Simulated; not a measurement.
# Tm2Mn12Ge12, r2SCAN +U: a self-consistent calculation at fixed positions

Program: an electronic-structure code (development build), plane waves with its own PAW datasets. The cell is strained, with displaced atoms. It was generated, and needn't be a real material.

## Input

Lengths are in Å, energies in eV and positions fractional. Keys for the starting density, mixing and convergence are left out.

```yaml
crystal:
  lattice:
    - [7.764804, 4.478233, 0.030166]
    - [-2.585321, 4.473128, 0.002459]
    - [0.021639, 0.016929, 8.196854]
  atoms:
    - { symbol: Tm, position: [0.986173, 0.992239, 0.98943], spin: 2.0 }
    - { symbol: Tm, position: [0.501881, 0.485004, 0.009307], spin: 2.0 }
    - { symbol: Mn, position: [0.233437, 0.736123, 0.241773], spin: 4.5 }
    - { symbol: Mn, position: [0.767952, 0.2535, 0.243098], spin: 4.5 }
    - { symbol: Mn, position: [0.255664, 0.215608, 0.264064], spin: 4.5 }
    - { symbol: Mn, position: [0.762682, 0.734937, 0.25318], spin: 4.5 }
    - { symbol: Mn, position: [0.007252, 0.531787, 0.258905], spin: 4.5 }
    - { symbol: Mn, position: [0.514662, 0.015855, 0.259261], spin: 4.5 }
    - { symbol: Mn, position: [0.987194, 0.5046, 0.747812], spin: 4.5 }
    - { symbol: Mn, position: [0.496045, 0.999795, 0.743497], spin: 4.5 }
    - { symbol: Mn, position: [0.247082, 0.257831, 0.745929], spin: 4.5 }
    - { symbol: Mn, position: [0.746347, 0.714489, 0.729386], spin: 4.5 }
    - { symbol: Mn, position: [0.252733, 0.759937, 0.759824], spin: 4.5 }
    - { symbol: Mn, position: [0.763741, 0.234994, 0.744013], spin: 4.5 }
    - { symbol: Ge, position: [0.173414, 0.493267, 0.49144] }
    - { symbol: Ge, position: [0.651509, 0.999024, 0.510362] }
    - { symbol: Ge, position: [0.328695, 0.01761, 0.501118] }
    - { symbol: Ge, position: [0.845206, 0.510789, 0.507865] }
    - { symbol: Ge, position: [0.152922, 0.479459, 0.997938] }
    - { symbol: Ge, position: [0.653119, 0.047213, 0.984439] }
    - { symbol: Ge, position: [0.322035, 0.985883, 0.020601] }
    - { symbol: Ge, position: [0.843811, 0.48507, 0.999636] }
    - { symbol: Ge, position: [0.014325, 0.036813, 0.342628] }
    - { symbol: Ge, position: [0.504933, 0.531083, 0.358305] }
    - { symbol: Ge, position: [0.994297, 0.982323, 0.655581] }
    - { symbol: Ge, position: [0.517227, 0.512582, 0.642254] }
kpoints:
  mp_grid: { grid: [2, 4, 3], shift: [0.0, 0.5, 0.5] }
magnetization:
  spin_polarized: true
scf:
  occupations: { method: fermi_dirac }
hamiltonian:
  pseudopotentials: { kind: paw }
  xc: r2scan
  hubbard:
    projectors: all-electron-ortho-atomic
    sites: [{ species: Mn, l: d, u_eff: 4.77 }]
basis:
  ecutwfc: 500
```

## Result

- Free energy: -124302.6774 eV per cell, -4780.8722 eV per atom (its zero depends on the PAW datasets)
- Energy extrapolated to zero smearing: -124302.4661 eV per cell
- Valence electrons: 394
- k-points at the start of the run: 12
- Spin: collinear

Electrons near each atom are the smooth valence density's integral over a sphere (radii in Å: Tm 1.40, Mn 1.40, Ge 1.40). The spheres may overlap, only waves up to 11 Å⁻¹ are summed, and the values aren't ionic charges. The spin moments are the program's own, from other spheres that don't overlap.

| Atom | Electrons | Spin moment, μB |
|---|---|---|
| Tm 1 | 21.01 | 1.53 |
| Tm 2 | 20.98 | 1.53 |
| Mn 3 | 14.78 | 3.81 |
| Mn 4 | 14.59 | 3.98 |
| Mn 5 | 14.81 | 3.73 |
| Mn 6 | 14.53 | 4.03 |
| Mn 7 | 14.85 | 3.78 |
| Mn 8 | 14.58 | 3.98 |
| Mn 9 | 14.82 | 3.81 |
| Mn 10 | 14.64 | 3.90 |
| Mn 11 | 14.54 | 4.03 |
| Mn 12 | 14.81 | 3.74 |
| Mn 13 | 14.52 | 4.07 |
| Mn 14 | 14.81 | 3.85 |
| Ge 15 | 13.32 | -0.15 |
| Ge 16 | 13.38 | -0.15 |
| Ge 17 | 13.37 | -0.12 |
| Ge 18 | 13.49 | -0.15 |
| Ge 19 | 13.38 | -0.17 |
| Ge 20 | 13.43 | -0.14 |
| Ge 21 | 13.42 | -0.14 |
| Ge 22 | 13.48 | -0.14 |
| Ge 23 | 13.27 | -0.15 |
| Ge 24 | 13.21 | -0.09 |
| Ge 25 | 13.23 | -0.14 |
| Ge 26 | 13.29 | -0.11 |

Long-wave Fourier components of the smooth valence density, as its integral over the cell times exp(-iG·r), in electrons:

| h k l | d, Å | Re | Im |
|---|---|---|---|
| 1 0 0 | 8.963 | 5.84 | 2.09 |
| 0 0 1 | 8.197 | 7.39 | 0.76 |
| 1 0 1 | 6.069 | -2.08 | -0.40 |
| 1 0 -1 | 6.029 | 10.5 | 0.66 |
| 0 1 0 | 5.167 | -1.66 | -3.57 |
| 2 0 0 | 4.482 | -6.51 | 0.26 |
| 1 -1 0 | 4.478 | -16.1 | -9.27 |
| 1 1 0 | 4.474 | -13.7 | -4.11 |
| 0 1 1 | 4.373 | 0.47 | -4.39 |
| 0 1 -1 | 4.369 | 1.56 | -6.17 |
| 0 0 2 | 4.098 | -31.7 | -3.07 |
| 2 0 1 | 3.943 | 7.22 | 3.37 |
| 1 1 1 | 3.934 | 22.8 | 6.02 |
| 1 -1 1 | 3.934 | -1.01 | -2.62 |

This state isn't known to be the ground state. An open f shell has many self-consistent states, and a run often ends in a higher one.
